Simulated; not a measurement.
# AuLa3O6, a composed functional: a self-consistent calculation at fixed positions

Program: an electronic-structure code (development build), plane waves with its own PAW datasets. The cell is a known structure type with other elements put in, then strained and with its atoms displaced. It was generated, and needn't be a real material.

## Input

Lengths are in Å, energies in eV and positions fractional. Keys for the starting density, mixing and convergence are left out.

```yaml
crystal:
  lattice:
    - [3.630812, -0.034397, 0.085979]
    - [-0.139518, 5.693565, 0.02563]
    - [-1.392803, -0.081618, 6.810793]
  atoms:
    - { symbol: Au, position: [0.984326, 0.999942, 0.986865] }
    - { symbol: La, position: [0.352291, 0.455203, 0.240768] }
    - { symbol: La, position: [0.646141, 0.509694, 0.753318] }
    - { symbol: O, position: [0.113882, 0.306211, 0.872063] }
    - { symbol: O, position: [0.810528, 0.697065, 0.144652] }
    - { symbol: O, position: [0.486968, 0.736107, 0.461702] }
    - { symbol: O, position: [0.509262, 0.251375, 0.535263] }
    - { symbol: O, position: [0.138722, 0.773668, 0.818603] }
    - { symbol: O, position: [0.884214, 0.21275, 0.230717] }
    - { symbol: La, position: [0.940833, 0.977958, 0.482198] }
kpoints:
  mp_grid: { grid: [5, 3, 3], shift: [0.0, 0.5, 0.5] }
magnetization:
  spin_polarized: false
scf:
  occupations: { method: fermi_dirac }
  lower_state_search: "off"
hamiltonian:
  pseudopotentials: { kind: paw }
  xc:
    exchange: { pbe: { weight: 1.0, kappa: 0.618, mu: 0.1993 } }
    correlation: pbe
basis:
  ecutwfc: 420
```

## Result

- Free energy: -35184.3631 eV per cell, -3518.4363 eV per atom (its zero depends on the PAW datasets)
- Energy extrapolated to zero smearing: -35184.3624 eV per cell
- Valence electrons: 88
- k-points at the start of the run: 23
- Spin: not polarised

Electrons near each atom are the smooth valence density's integral over a sphere (radii in Å: Au 1.40, La 1.40, O 0.95). The spheres may overlap, only waves up to 11 Å⁻¹ are summed, and the values aren't ionic charges.

| Atom | Electrons |
|---|---|
| Au 1 | 18.12 |
| La 2 | 8.61 |
| La 3 | 8.68 |
| O 4 | 5.74 |
| O 5 | 5.61 |
| O 6 | 5.82 |
| O 7 | 5.79 |
| O 8 | 5.74 |
| O 9 | 5.78 |
| La 10 | 8.57 |

Long-wave Fourier components of the smooth valence density, as its integral over the cell times exp(-iG·r), in electrons:

| h k l | d, Å | Re | Im |
|---|---|---|---|
| 0 0 1 | 6.842 | 8.33 | -0.57 |
| 0 1 0 | 5.692 | 6.34 | -0.48 |
| 0 1 -1 | 4.394 | 8.30 | 0.39 |
| 0 1 1 | 4.357 | 4.27 | 0.17 |
| 1 0 0 | 3.572 | 13.9 | 3.93 |
| 1 0 -1 | 3.426 | 18.4 | -2.17 |
| 0 0 2 | 3.421 | 7.04 | 5.66 |
| 1 -1 0 | 3.075 | 21.8 | 3.40 |
| 1 1 0 | 2.979 | 18.8 | 1.39 |
| 1 -1 -1 | 2.974 | 0.19 | 2.74 |
| 1 0 1 | 2.959 | 26.0 | 0.04 |
| 0 1 -2 | 2.943 | 21.9 | -1.19 |
| 0 1 2 | 2.921 | 20.9 | 4.72 |
| 1 1 -1 | 2.898 | 1.31 | -3.14 |

This state isn't known to be the ground state.
